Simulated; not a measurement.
# Co4In4Yb4, PBE: a self-consistent calculation at fixed positions

Program: an electronic-structure code (development build), plane waves with its own PAW datasets. The cell is a known structure type with other elements put in, then strained and with its atoms displaced. It was generated, and needn't be a real material.

## Input

Lengths are in Å, energies in eV and positions fractional. Keys for the starting density, mixing and convergence are left out.

```yaml
crystal:
  lattice:
    - [7.091253, -0.295593, -0.008318]
    - [-0.187782, 4.6477, 0.140552]
    - [-0.008688, 0.231079, 7.375177]
  atoms:
    - { symbol: Co, position: [0.148356, 0.278319, 0.554844] }
    - { symbol: Co, position: [0.364001, 0.741247, 0.067411] }
    - { symbol: Co, position: [0.64877, 0.24344, 0.946978] }
    - { symbol: Co, position: [0.854802, 0.749557, 0.438317] }
    - { symbol: In, position: [0.827585, 0.260602, 0.557176] }
    - { symbol: In, position: [0.657743, 0.76959, 0.074341] }
    - { symbol: In, position: [0.328842, 0.246634, 0.915476] }
    - { symbol: In, position: [0.173017, 0.764068, 0.45003] }
    - { symbol: Yb, position: [0.022227, 0.245408, 0.203913] }
    - { symbol: Yb, position: [0.479456, 0.751169, 0.697825] }
    - { symbol: Yb, position: [0.531133, 0.240984, 0.306038] }
    - { symbol: Yb, position: [0.979899, 0.760488, 0.790064] }
kpoints:
  mp_grid: { grid: [3, 4, 3], shift: [0.0, 0.0, 0.0] }
magnetization:
  spin_polarized: false
scf:
  occupations: { method: fermi_dirac, width: 0.0282 }
  lower_state_search: "off"
hamiltonian:
  pseudopotentials: { kind: paw }
  xc: pbe
basis:
  ecutwfc: 420
```

## Result

- Free energy: -98072.0676 eV per cell, -8172.6723 eV per atom (its zero depends on the PAW datasets)
- Energy extrapolated to zero smearing: -98072.0491 eV per cell
- Valence electrons: 216
- k-points at the start of the run: 19
- Spin: not polarised

Electrons near each atom are the smooth valence density's integral over a sphere (radii in Å: Co 1.39, In 1.40, Yb 1.40). The spheres may overlap, only waves up to 11 Å⁻¹ are summed, and the values aren't ionic charges.

| Atom | Electrons |
|---|---|
| Co 1 | 16.91 |
| Co 2 | 16.97 |
| Co 3 | 16.81 |
| Co 4 | 16.89 |
| In 5 | 11.96 |
| In 6 | 12.12 |
| In 7 | 11.84 |
| In 8 | 11.99 |
| Yb 9 | 22.11 |
| Yb 10 | 22.13 |
| Yb 11 | 22.13 |
| Yb 12 | 22.12 |

Long-wave Fourier components of the smooth valence density, as its integral over the cell times exp(-iG·r), in electrons:

| h k l | d, Å | Re | Im |
|---|---|---|---|
| 0 0 1 | 7.365 | -4.67 | -0.43 |
| 1 0 0 | 7.074 | -1.52 | 1.25 |
| 1 0 1 | 5.105 | -25.8 | 1.66 |
| 1 0 -1 | 5.098 | -32.8 | -0.06 |
| 0 1 0 | 4.629 | 1.94 | 0.13 |
| 0 1 1 | 4.032 | -33.1 | -2.07 |
| 1 -1 0 | 4.027 | -2.67 | 4.32 |
| 0 1 -1 | 3.815 | 39.0 | 0.73 |
| 1 1 0 | 3.736 | -0.13 | 1.41 |
| 0 0 2 | 3.682 | 4.48 | -1.45 |
| 1 -1 -1 | 3.615 | -10.4 | 1.22 |
| 2 0 0 | 3.537 | 37.3 | -2.75 |
| 1 -1 1 | 3.458 | -5.19 | 5.22 |
| 1 1 1 | 3.401 | 8.21 | -2.16 |

This state isn't known to be the ground state.
